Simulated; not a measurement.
# FCuGa3, PBE: a self-consistent calculation at fixed positions

Program: an electronic-structure code (development build), plane waves with its own PAW datasets. The cell is a crystal's, with a point defect. It was generated, and needn't be a real material.

## Input

Lengths are in Å, energies in eV and positions fractional. Keys for the starting density, mixing and convergence are left out.

```yaml
crystal:
  lattice:
    - [-0.030723, 3.809953, 0.00944]
    - [3.804734, -0.030723, -0.030288]
    - [1.925016, 1.877768, -4.777208]
  atoms:
    - { symbol: F, position: [0.10065, 0.154082, 0.729304] }
    - { symbol: Cu, position: [0.588719, 0.565546, 0.946153] }
    - { symbol: Ga, position: [0.840878, 0.380324, 0.247435] }
    - { symbol: Ga, position: [0.297665, 0.893148, 0.258259] }
    - { symbol: Ga, position: [0.729871, 0.76602, 0.477508] }
kpoints:
  mp_grid: { grid: [5, 5, 4], shift: [0.5, 0.5, 0.5] }
magnetization:
  spin_polarized: false
scf:
  occupations: { method: fermi_dirac }
  lower_state_search: "off"
hamiltonian:
  pseudopotentials: { kind: paw }
  xc: pbe
basis:
  ecutwfc: 420
```

## Result

- Free energy: -18777.6566 eV per cell, -3755.5313 eV per atom (its zero depends on the PAW datasets)
- Energy extrapolated to zero smearing: -18777.6309 eV per cell
- Valence electrons: 65
- k-points at the start of the run: 50
- Spin: not polarised

Electrons near each atom are the smooth valence density's integral over a sphere (radii in Å: F 0.96, Cu 1.40, Ga 1.40). The spheres may overlap, only waves up to 11 Å⁻¹ are summed, and the values aren't ionic charges.

| Atom | Electrons |
|---|---|
| F 1 | 6.59 |
| Cu 2 | 18.81 |
| Ga 3 | 12.79 |
| Ga 4 | 12.67 |
| Ga 5 | 13.02 |

Long-wave Fourier components of the smooth valence density, as its integral over the cell times exp(-iG·r), in electrons:

| h k l | d, Å | Re | Im |
|---|---|---|---|
| 0 0 1 | 4.766 | 3.77 | -11.5 |
| 0 1 1 | 3.553 | -11.8 | -5.71 |
| 1 0 0 | 3.543 | -7.21 | 13.4 |
| 1 0 1 | 3.532 | -10.5 | -2.74 |
| 0 1 0 | 3.514 | -9.32 | 10.5 |
| 1 -1 0 | 2.714 | 11.7 | -5.31 |
| 1 1 1 | 2.670 | 8.33 | -10.5 |
| 0 1 2 | 2.458 | -18.9 | 9.06 |
| 1 0 -1 | 2.446 | -10.7 | 1.17 |
| 1 0 2 | 2.434 | -21.5 | 8.11 |
| 0 1 -1 | 2.420 | -15.7 | -1.06 |
| 0 0 2 | 2.383 | -2.85 | 9.61 |
| 1 -1 -1 | 2.373 | 11.1 | -25.0 |
| 1 -1 1 | 2.344 | -2.90 | 17.9 |

This state isn't known to be the ground state.
